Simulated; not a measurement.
# B2N3Ce3Ni2, PBE: a self-consistent calculation at fixed positions

Program: an electronic-structure code (development build), plane waves with its own PAW datasets. The cell matches entry 1510978 of the Crystallography Open Database, at 1.018 times its volume per atom.

## Input

Lengths are in Å, energies in eV and positions fractional. Keys for the starting density, mixing and convergence are left out.

```yaml
crystal:
  lattice:
    - [-1.80135217, 1.80135217, 10.20097332]
    - [1.80135217, -1.80135217, 10.20097332]
    - [1.80135217, 1.80135217, -10.20097332]
  atoms:
    - { symbol: B, position: [0.19767, 0.19767, 0.0] }
    - { symbol: B, position: [0.80233, 0.80233, 0.0] }
    - { symbol: "N", position: [0.11431, 0.11431, 0.0] }
    - { symbol: "N", position: [0.88569, 0.88569, 0.0] }
    - { symbol: Ce, position: [0.37306, 0.37306, 0.0], spin: 1.0 }
    - { symbol: Ce, position: [0.62694, 0.62694, 0.0], spin: -1.0 }
    - { symbol: "N", position: [0.5, 0.5, 0.0] }
    - { symbol: Ce, position: [0.0, 0.0, 0.0], spin: 1.0 }
    - { symbol: Ni, position: [0.25, 0.75, 0.5], spin: -2.0 }
    - { symbol: Ni, position: [0.75, 0.25, 0.5], spin: 2.0 }
kpoints:
  mp_grid: { grid: [5, 5, 7], shift: [0.0, 0.0, 0.5] }
magnetization:
  spin_polarized: true
scf:
  occupations: { method: fermi_dirac, width: 0.0338 }
hamiltonian:
  pseudopotentials: { kind: paw }
  xc: pbe
basis:
  ecutwfc: 420
```

## Result

- Free energy: -32880.4740 eV per cell, -3288.0474 eV per atom (its zero depends on the PAW datasets)
- Energy extrapolated to zero smearing: -32880.4548 eV per cell
- Valence electrons: 93
- k-points at the start of the run: 88
- Spin: collinear
- Total spin moment of the cell: about -1.1 μB

Electrons near each atom are the smooth valence density's integral over a sphere (radii in Å: B 1.15, N 1.02, Ce 1.40, Ni 1.38). The spheres may overlap, only waves up to 11 Å⁻¹ are summed, and the values aren't ionic charges. The spin moments are the program's own, from other spheres that don't overlap.

| Atom | Electrons | Spin moment, μB |
|---|---|---|
| B 1 | 3.04 | 0.00 |
| B 2 | 3.04 | 0.00 |
| N 3 | 4.89 | 0.01 |
| N 4 | 4.89 | 0.01 |
| Ce 5 | 9.43 | -0.34 |
| Ce 6 | 9.43 | -0.34 |
| N 7 | 4.75 | 0.02 |
| Ce 8 | 9.48 | -0.12 |
| Ni 9 | 18.18 | -0.04 |
| Ni 10 | 18.18 | -0.04 |

Long-wave Fourier components of the smooth valence density, as its integral over the cell times exp(-iG·r), in electrons:

| h k l | d, Å | Re | Im |
|---|---|---|---|
| 1 1 -1 | 10.201 | -22.9 | 0.00 |
| 2 2 -2 | 5.101 | 21.2 | 0.00 |
| 0 1 -1 | 3.548 | 0.67 | 0.00 |
| 0 1 0 | 3.548 | 0.67 | 0.00 |
| 1 0 0 | 3.548 | 0.67 | 0.00 |
| 1 0 -1 | 3.548 | 0.67 | 0.00 |
| 3 3 -3 | 3.400 | -20.3 | 0.00 |
| 1 2 -2 | 3.184 | 2.43 | 0.00 |
| 1 2 -1 | 3.184 | 2.43 | 0.00 |
| 2 1 -1 | 3.184 | 2.43 | 0.00 |
| 2 1 -2 | 3.184 | 2.43 | 0.00 |
| 2 3 -3 | 2.701 | 2.07 | 0.00 |
| 2 3 -2 | 2.701 | 2.07 | 0.00 |
| 3 2 -2 | 2.701 | 2.07 | 0.00 |

This state isn't known to be the ground state. An open f shell has many self-consistent states, and a run often ends in a higher one.
